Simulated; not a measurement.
# GeMn3Lu2Zn2, PBE: a self-consistent calculation at fixed positions

Program: an electronic-structure code (development build), plane waves with its own PAW datasets. The cell is a stack of two films. It was generated, and needn't be a real material.

## Input

Lengths are in Å, energies in eV and positions fractional. Keys for the starting density, mixing and convergence are left out.

```yaml
crystal:
  lattice:
    - [3.733022, 0.001434, 0.001808]
    - [0.001434, 3.735199, -0.000317]
    - [0.005694, -0.000997, 11.748649]
  atoms:
    - { symbol: Ge, position: [0.895982, 0.192488, 0.254288] }
    - { symbol: Mn, position: [0.390478, 0.215878, 0.146108] }
    - { symbol: Mn, position: [0.416268, 0.585181, 0.294017] }
    - { symbol: Mn, position: [0.01896, 0.66651, 0.087114] }
    - { symbol: Lu, position: [0.749987, 0.583047, 0.614291] }
    - { symbol: Lu, position: [0.770729, 0.591537, 0.884457] }
    - { symbol: Zn, position: [0.355354, 0.081828, 0.50124] }
    - { symbol: Zn, position: [0.319841, 0.170131, 0.733171] }
kpoints:
  mp_grid: { grid: [5, 5, 2], shift: [0.5, 0.5, 0.0] }
magnetization:
  spin_polarized: false
scf:
  occupations: { method: fermi_dirac }
  lower_state_search: "off"
hamiltonian:
  pseudopotentials: { kind: paw }
  xc: pbe
basis:
  ecutwfc: 420
```

## Result

- Free energy: -52089.8437 eV per cell, -6511.2305 eV per atom (its zero depends on the PAW datasets)
- Energy extrapolated to zero smearing: -52089.6343 eV per cell
- Valence electrons: 133
- k-points at the start of the run: 26
- Spin: not polarised

Electrons near each atom are the smooth valence density's integral over a sphere (radii in Å: Ge 1.40, Mn 1.40, Lu 1.40, Zn 1.40). The spheres may overlap, only waves up to 11 Å⁻¹ are summed, and the values aren't ionic charges.

| Atom | Electrons |
|---|---|
| Ge 1 | 13.38 |
| Mn 2 | 14.96 |
| Mn 3 | 14.50 |
| Mn 4 | 14.47 |
| Lu 5 | 22.93 |
| Lu 6 | 22.85 |
| Zn 7 | 11.21 |
| Zn 8 | 11.35 |

Long-wave Fourier components of the smooth valence density, as its integral over the cell times exp(-iG·r), in electrons:

| h k l | d, Å | Re | Im |
|---|---|---|---|
| 0 0 1 | 11.749 | 3.96 | -3.11 |
| 0 0 2 | 5.874 | -15.4 | -19.7 |
| 0 0 3 | 3.916 | -9.11 | 26.1 |
| 0 1 0 | 3.735 | -29.7 | 1.57 |
| 1 0 0 | 3.733 | -6.29 | 14.0 |
| 0 1 -1 | 3.560 | 4.04 | 16.2 |
| 0 1 1 | 3.559 | -21.8 | -3.51 |
| 1 0 1 | 3.559 | -7.17 | 3.50 |
| 1 0 -1 | 3.557 | 36.7 | 3.77 |
| 0 1 -2 | 3.152 | 7.69 | 19.9 |
| 1 0 2 | 3.152 | -1.22 | 2.31 |
| 0 1 2 | 3.152 | -5.72 | 14.6 |
| 1 0 -2 | 3.149 | 12.6 | 7.69 |
| 0 0 4 | 2.937 | -17.3 | -10.6 |

This state isn't known to be the ground state.
